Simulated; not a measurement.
# Pr2S2Br2, a composed functional: a self-consistent calculation at fixed positions

Program: an electronic-structure code (development build), plane waves with its own PAW datasets. The cell is a known structure type with other elements put in, at an estimated volume. It was generated, and needn't be a real material.

## Input

Lengths are in Å, energies in eV and positions fractional. Keys for the starting density, mixing and convergence are left out.

```yaml
crystal:
  lattice:
    - [4.366481, 0.0, 0.0]
    - [0.0, 4.366481, 0.0]
    - [0.0, 0.0, 8.016542]
  atoms:
    - { symbol: Pr, position: [0.25, 0.25, 0.15763], spin: 2.0 }
    - { symbol: Pr, position: [0.75, 0.75, 0.84237], spin: 2.0 }
    - { symbol: S, position: [0.75, 0.25, 0.0] }
    - { symbol: S, position: [0.25, 0.75, 0.0] }
    - { symbol: Br, position: [0.25, 0.25, 0.64087] }
    - { symbol: Br, position: [0.75, 0.75, 0.35913] }
kpoints:
  mp_grid: { grid: [4, 4, 3], shift: [0, 0, 0] }
magnetization:
  spin_polarized: true
scf:
  occupations: { method: fermi_dirac }
hamiltonian:
  pseudopotentials: { kind: paw }
  xc:
    exchange: pbe
    correlation: pbe
    exx: { coeff: 0.147, omega: 0.285 }
basis:
  ecutwfc: 420
```

## Result

- Free energy: -21255.9956 eV per cell, -3542.6659 eV per atom (its zero depends on the PAW datasets)
- Energy extrapolated to zero smearing: -21255.9955 eV per cell
- Valence electrons: 52
- k-points at the start of the run: 12
- Spin: collinear
- Total spin moment of the cell: about 4.0 μB

Electrons near each atom are the smooth valence density's integral over a sphere (radii in Å: Pr 1.40, S 1.32, Br 1.40). The spheres may overlap, only waves up to 11 Å⁻¹ are summed, and the values aren't ionic charges. The spin moments are the program's own, from other spheres that don't overlap.

| Atom | Electrons | Spin moment, μB |
|---|---|---|
| Pr 1 | 10.64 | 1.93 |
| Pr 2 | 10.64 | 1.93 |
| S 3 | 5.82 | -0.03 |
| S 4 | 5.82 | -0.03 |
| Br 5 | 6.06 | -0.01 |
| Br 6 | 6.06 | -0.01 |

Long-wave Fourier components of the smooth valence density, as its integral over the cell times exp(-iG·r), in electrons:

| h k l | d, Å | Re | Im |
|---|---|---|---|
| 0 0 1 | 8.017 | 15.2 | 0.00 |
| 0 0 2 | 4.008 | 0.10 | 0.00 |
| 0 1 1 | 3.835 | -5.95 | 0.00 |
| 0 1 -1 | 3.835 | 5.95 | 0.00 |
| 1 0 1 | 3.835 | -5.95 | 0.00 |
| 1 0 -1 | 3.835 | 5.95 | 0.00 |
| 1 1 0 | 3.088 | -12.0 | 0.00 |
| 1 -1 0 | 3.088 | 12.0 | 0.00 |
| 0 1 2 | 2.953 | -15.7 | 0.00 |
| 0 1 -2 | 2.953 | 15.7 | 0.00 |
| 1 0 2 | 2.953 | -15.7 | 0.00 |
| 1 0 -2 | 2.953 | 15.7 | 0.00 |
| 1 1 1 | 2.881 | 2.56 | 0.00 |
| 1 1 -1 | 2.881 | 2.56 | 0.00 |

This state isn't known to be the ground state. An open f shell has many self-consistent states, and a run often ends in a higher one.
